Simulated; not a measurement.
# Ta2O5, PBE: a self-consistent calculation at fixed positions

Program: an electronic-structure code (development build), plane waves with its own PAW datasets. The cell is strained, with displaced atoms. It was generated, and needn't be a real material.

## Input

Lengths are in Å, energies in eV and positions fractional. Keys for the starting density, mixing and convergence are left out.

```yaml
crystal:
  lattice:
    - [2.68912607, 2.42396941, -0.00767067]
    - [2.67656643, -2.41000362, -0.00557857]
    - [1.89147587, 0.00736206, -5.72848766]
  atoms:
    - { symbol: Ta, position: [0.21229419, 0.23861442, 0.72475389] }
    - { symbol: Ta, position: [0.77527017, 0.78515546, 0.27103447] }
    - { symbol: O, position: [0.36377285, 0.0328879, 0.0706972] }
    - { symbol: O, position: [0.96051995, 0.65624506, 0.93703608] }
    - { symbol: O, position: [0.75783413, 0.41182843, 0.68370313] }
    - { symbol: O, position: [0.60314675, 0.22779059, 0.31704716] }
    - { symbol: O, position: [0.19089525, 0.79010251, 0.50114126] }
kpoints:
  mp_grid: { grid: [5, 5, 3], shift: [0.0, 0.5, 0.5] }
magnetization:
  spin_polarized: false
scf:
  occupations: { method: fermi_dirac }
  lower_state_search: "off"
hamiltonian:
  pseudopotentials: { kind: paw }
  xc: pbe
basis:
  ecutwfc: 420
```

## Result

- Free energy: -22702.5356 eV per cell, -3243.2194 eV per atom (its zero depends on the PAW datasets)
- Energy extrapolated to zero smearing: -22702.5303 eV per cell
- Valence electrons: 56
- k-points at the start of the run: 38
- Spin: not polarised

Electrons near each atom are the smooth valence density's integral over a sphere (radii in Å: Ta 1.40, O 0.95). The spheres may overlap, only waves up to 11 Å⁻¹ are summed, and the values aren't ionic charges.

| Atom | Electrons |
|---|---|
| Ta 1 | 11.62 |
| Ta 2 | 11.81 |
| O 3 | 5.66 |
| O 4 | 5.67 |
| O 5 | 5.92 |
| O 6 | 5.96 |
| O 7 | 5.75 |

Long-wave Fourier components of the smooth valence density, as its integral over the cell times exp(-iG·r), in electrons:

| h k l | d, Å | Re | Im |
|---|---|---|---|
| 0 0 1 | 5.724 | -2.75 | -0.25 |
| 1 0 0 | 3.514 | 2.58 | 0.90 |
| 0 1 0 | 3.497 | 1.98 | 0.27 |
| 1 0 1 | 3.337 | 10.8 | 6.69 |
| 0 1 1 | 3.321 | 11.5 | -7.07 |
| 0 0 2 | 2.862 | -7.22 | -0.62 |
| 1 0 -1 | 2.739 | -7.23 | -7.21 |
| 0 1 -1 | 2.733 | -6.23 | 8.60 |
| 1 1 1 | 2.658 | -1.96 | -0.06 |
| 1 1 0 | 2.546 | -8.01 | 1.10 |
| 1 0 2 | 2.503 | -2.40 | -7.41 |
| 0 1 2 | 2.495 | -2.21 | 8.33 |
| 1 -1 0 | 2.417 | -1.43 | -13.8 |
| 1 1 2 | 2.296 | -3.32 | 1.00 |

This state isn't known to be the ground state.
